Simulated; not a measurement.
# Pb4Nb2Na2, a composed functional: a self-consistent calculation at fixed positions

Program: an electronic-structure code (development build), plane waves with its own PAW datasets. The cell is a known structure type with other elements put in, then strained and with its atoms displaced. It was generated, and needn't be a real material.

## Input

Lengths are in Å, energies in eV and positions fractional. Keys for the starting density, mixing and convergence are left out.

```yaml
crystal:
  lattice:
    - [1.819313, 3.011206, -0.030459]
    - [-1.909424, 3.063232, -0.132536]
    - [0.440332, -0.405946, 15.754289]
  atoms:
    - { symbol: Pb, position: [0.325555, 0.336616, 0.153137] }
    - { symbol: Pb, position: [0.670167, 0.729278, 0.637975] }
    - { symbol: Pb, position: [0.395614, 0.32838, 0.357352] }
    - { symbol: Pb, position: [0.599109, 0.694717, 0.857844] }
    - { symbol: Nb, position: [0.991957, 0.008719, 0.247756] }
    - { symbol: Nb, position: [0.931216, 0.042152, 0.760026] }
    - { symbol: Na, position: [0.010271, 0.992441, 0.99829] }
    - { symbol: Na, position: [0.026299, 0.980168, 0.497705] }
kpoints:
  mp_grid: { grid: [4, 3, 1], shift: [0, 0, 0] }
magnetization:
  spin_polarized: false
scf:
  occupations: { method: fermi_dirac }
hamiltonian:
  pseudopotentials: { kind: paw }
  xc:
    exchange: pbe
    correlation: pbe
    exx: { coeff: 0.258, omega: 0.331 }
basis:
  ecutwfc: 420
```

## Result

The hybrid ran on the mesh above. Its free energy and density were then corrected to a 6×6×2 mesh, by adding the change that a PBE run showed between the two meshes.

- Free energy: -59715.7500 eV per cell, -7464.4687 eV per atom (its zero depends on the PAW datasets)
- Valence electrons: 100
- k-points at the start of the run: 7
- Spin: not polarised

Electrons near each atom are the smooth valence density's integral over a sphere (radii in Å: Pb 1.40, Nb 1.40, Na 1.40). The spheres may overlap, only waves up to 11 Å⁻¹ are summed, and the values aren't ionic charges.

| Atom | Electrons |
|---|---|
| Pb 1 | 12.49 |
| Pb 2 | 12.27 |
| Pb 3 | 12.36 |
| Pb 4 | 12.49 |
| Nb 5 | 11.81 |
| Nb 6 | 11.66 |
| Na 7 | 8.38 |
| Na 8 | 8.42 |

Long-wave Fourier components of the smooth valence density, as its integral over the cell times exp(-iG·r), in electrons:

| h k l | d, Å | Re | Im |
|---|---|---|---|
| 0 0 1 | 15.720 | -0.02 | -0.87 |
| 0 0 2 | 7.860 | -18.3 | 1.92 |
| 0 0 3 | 5.240 | -3.63 | 3.16 |
| 0 0 4 | 3.930 | -1.74 | 0.23 |
| 0 1 0 | 3.212 | 16.3 | 0.46 |
| 0 1 -1 | 3.193 | 21.1 | -3.71 |
| 0 0 5 | 3.144 | 6.23 | 0.14 |
| 1 0 0 | 3.136 | 7.13 | 1.60 |
| 0 1 1 | 3.102 | -21.2 | 2.46 |
| 1 0 1 | 3.087 | -19.7 | -2.44 |
| 1 0 -1 | 3.065 | 21.2 | -0.95 |
| 0 1 -2 | 3.053 | 1.44 | 4.75 |
| 1 1 0 | 3.033 | 13.7 | 2.91 |
| 1 1 -1 | 3.007 | -17.1 | -0.23 |

This state isn't known to be the ground state.
